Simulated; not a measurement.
# Mn2F4, PBE with spin-orbit coupling: a self-consistent calculation at fixed positions

Program: an electronic-structure code (development build), plane waves with its own PAW datasets. The cell is strained, with displaced atoms. It was generated, and needn't be a real material.

## Input

Lengths are in Å, energies in eV and positions fractional. Keys for the starting density, mixing and convergence are left out.

```yaml
crystal:
  lattice:
    - [4.58956, -0.009397, 0.130095]
    - [-0.009397, 4.74636, -0.095766]
    - [0.088371, -0.065052, 3.272296]
  atoms:
    - { symbol: Mn, position: [0.045313, 0.022515, 0.012421], spin: 4.5, spin_axis: [0.02699, -0.01987, 0.99944] }
    - { symbol: Mn, position: [0.485725, 0.45435, 0.539453], spin: -4.5, spin_axis: [0.02699, -0.01987, 0.99944] }
    - { symbol: F, position: [0.277539, 0.307956, 0.009821] }
    - { symbol: F, position: [0.21033, 0.771961, 0.493256] }
    - { symbol: F, position: [0.674972, 0.719127, 0.992376] }
    - { symbol: F, position: [0.792852, 0.176264, 0.479003] }
kpoints:
  mp_grid: { grid: [4, 4, 6], shift: [0.5, 0.5, 0.5] }
magnetization:
  noncollinear: true
  spin_orbit: true
scf:
  occupations: { method: gaussian, width: 0.0273 }
hamiltonian:
  pseudopotentials: { kind: paw_fr }
  xc: pbe
basis:
  ecutwfc: 420
```

## Result

- Free energy: -11032.8356 eV per cell, -1838.8059 eV per atom (its zero depends on the PAW datasets)
- Energy extrapolated to zero smearing: -11032.8356 eV per cell
- Valence electrons: 58
- k-points at the start of the run: 96
- Spin: spinor wavefunctions
- Total spin moment of the cell: about (0.0, 0.0, 0.0) μB

Electrons near each atom are the smooth valence density's integral over a sphere (radii in Å: Mn 1.40, F 0.96). The spheres may overlap, only waves up to 11 Å⁻¹ are summed, and the values aren't ionic charges. The spin moments are the program's own, under a smooth weight round each atom that overlaps its neighbours', so an atom can show some of a neighbour's spin and they needn't add up to the total.

| Atom | Electrons | Spin moment (x, y, z), μB |
|---|---|---|
| Mn 1 | 14.84 | 0.11, -0.10, 4.13 |
| Mn 2 | 14.57 | -0.11, 0.10, -4.15 |
| F 3 | 6.89 | 0.00, 0.00, 0.10 |
| F 4 | 6.74 | 0.00, 0.00, 0.05 |
| F 5 | 6.70 | 0.00, 0.00, -0.12 |
| F 6 | 6.77 | 0.00, 0.00, 0.05 |

Long-wave Fourier components of the smooth valence density, as its integral over the cell times exp(-iG·r), in electrons:

| h k l | d, Å | Re | Im |
|---|---|---|---|
| 0 1 0 | 4.744 | 0.62 | -4.24 |
| 1 0 0 | 4.584 | -1.18 | -5.12 |
| 1 -1 0 | 3.300 | 22.9 | 0.66 |
| 1 1 0 | 3.292 | 21.8 | 0.58 |
| 0 0 1 | 3.267 | 0.31 | 0.74 |
| 0 1 -1 | 2.742 | 13.3 | 4.37 |
| 1 0 1 | 2.732 | 12.8 | -5.71 |
| 0 1 1 | 2.642 | 12.2 | -2.25 |
| 1 0 -1 | 2.594 | 12.5 | 1.08 |
| 1 -1 1 | 2.404 | 18.2 | 3.33 |
| 0 2 0 | 2.372 | 0.78 | 1.21 |
| 1 1 1 | 2.333 | -17.4 | -8.02 |
| 1 1 -1 | 2.305 | -15.9 | -9.23 |
| 2 0 0 | 2.292 | 0.91 | -5.10 |

This state isn't known to be the ground state.
